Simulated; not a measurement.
# Cu4S6Sn2, r2SCAN with spin-orbit coupling: a self-consistent calculation at fixed positions

Program: an electronic-structure code (development build), plane waves with its own PAW datasets. The cell is strained, with displaced atoms. It was generated, and needn't be a real material.

## Input

Lengths are in Å, energies in eV and positions fractional. Keys for the starting density, mixing and convergence are left out.

```yaml
crystal:
  lattice:
    - [6.804979, -0.049047, -0.041743]
    - [3.445016, -5.911329, -0.01619]
    - [2.302754, -0.011211, -6.199258]
  atoms:
    - { symbol: Cu, position: [0.217747, 0.508588, 0.478816] }
    - { symbol: Cu, position: [0.702764, 0.541079, 0.009707] }
    - { symbol: Cu, position: [0.396053, 0.172519, 0.015438] }
    - { symbol: Cu, position: [0.524962, 0.863377, 0.498246] }
    - { symbol: S, position: [0.788892, 0.16723, 0.84419] }
    - { symbol: S, position: [0.926818, 0.874999, 0.40337] }
    - { symbol: S, position: [0.610291, 0.545707, 0.362807] }
    - { symbol: S, position: [0.163508, 0.456295, 0.890162] }
    - { symbol: S, position: [0.474483, 0.825557, 0.895227] }
    - { symbol: S, position: [0.280239, 0.186326, 0.39731] }
    - { symbol: Sn, position: [0.101196, 0.797535, 0.96563] }
    - { symbol: Sn, position: [0.894697, 0.203155, 0.516994] }
kpoints:
  mp_grid: { grid: [3, 3, 3], shift: [0.5, 0.0, 0.0] }
magnetization:
  noncollinear: true
  spin_orbit: true
scf:
  occupations: { method: fermi_dirac }
hamiltonian:
  pseudopotentials: { kind: paw_fr }
  xc: r2scan
basis:
  ecutwfc: 500
```

## Result

- Free energy: -44009.9188 eV per cell, -3667.4932 eV per atom (its zero depends on the PAW datasets)
- Energy extrapolated to zero smearing: -44009.8946 eV per cell
- Valence electrons: 140
- k-points at the start of the run: 14
- Spin: spinor wavefunctions, with every site's spin moment under 0.01 μB

Electrons near each atom are the smooth valence density's integral over a sphere (radii in Å: Cu 1.40, S 1.32, Sn 1.40). The spheres may overlap, only waves up to 11 Å⁻¹ are summed, and the values aren't ionic charges.

| Atom | Electrons |
|---|---|
| Cu 1 | 18.52 |
| Cu 2 | 18.86 |
| Cu 3 | 18.81 |
| Cu 4 | 18.72 |
| S 5 | 5.71 |
| S 6 | 5.38 |
| S 7 | 5.47 |
| S 8 | 5.61 |
| S 9 | 5.61 |
| S 10 | 5.63 |
| Sn 11 | 12.25 |
| Sn 12 | 12.75 |

Long-wave Fourier components of the smooth valence density, as its integral over the cell times exp(-iG·r), in electrons:

| h k l | d, Å | Re | Im |
|---|---|---|---|
| 0 0 1 | 6.185 | -1.01 | -0.85 |
| 0 1 0 | 5.886 | -7.42 | 2.34 |
| 1 1 0 | 5.632 | -13.3 | -4.44 |
| 1 0 0 | 5.566 | -15.8 | -7.85 |
| 1 1 1 | 5.017 | -0.37 | 1.74 |
| 1 0 1 | 4.976 | -8.03 | 10.3 |
| 0 1 -1 | 4.268 | -3.91 | -8.33 |
| 0 1 1 | 4.260 | -4.52 | -0.46 |
| 1 1 -1 | 3.637 | 0.12 | -8.80 |
| 1 0 -1 | 3.617 | -4.21 | 2.36 |
| 1 2 0 | 3.361 | 1.27 | 2.01 |
| 2 1 1 | 3.353 | 3.73 | -6.54 |
| 1 -1 0 | 3.319 | -3.91 | 3.34 |
| 1 2 1 | 3.214 | 17.3 | 71.3 |

This state isn't known to be the ground state.
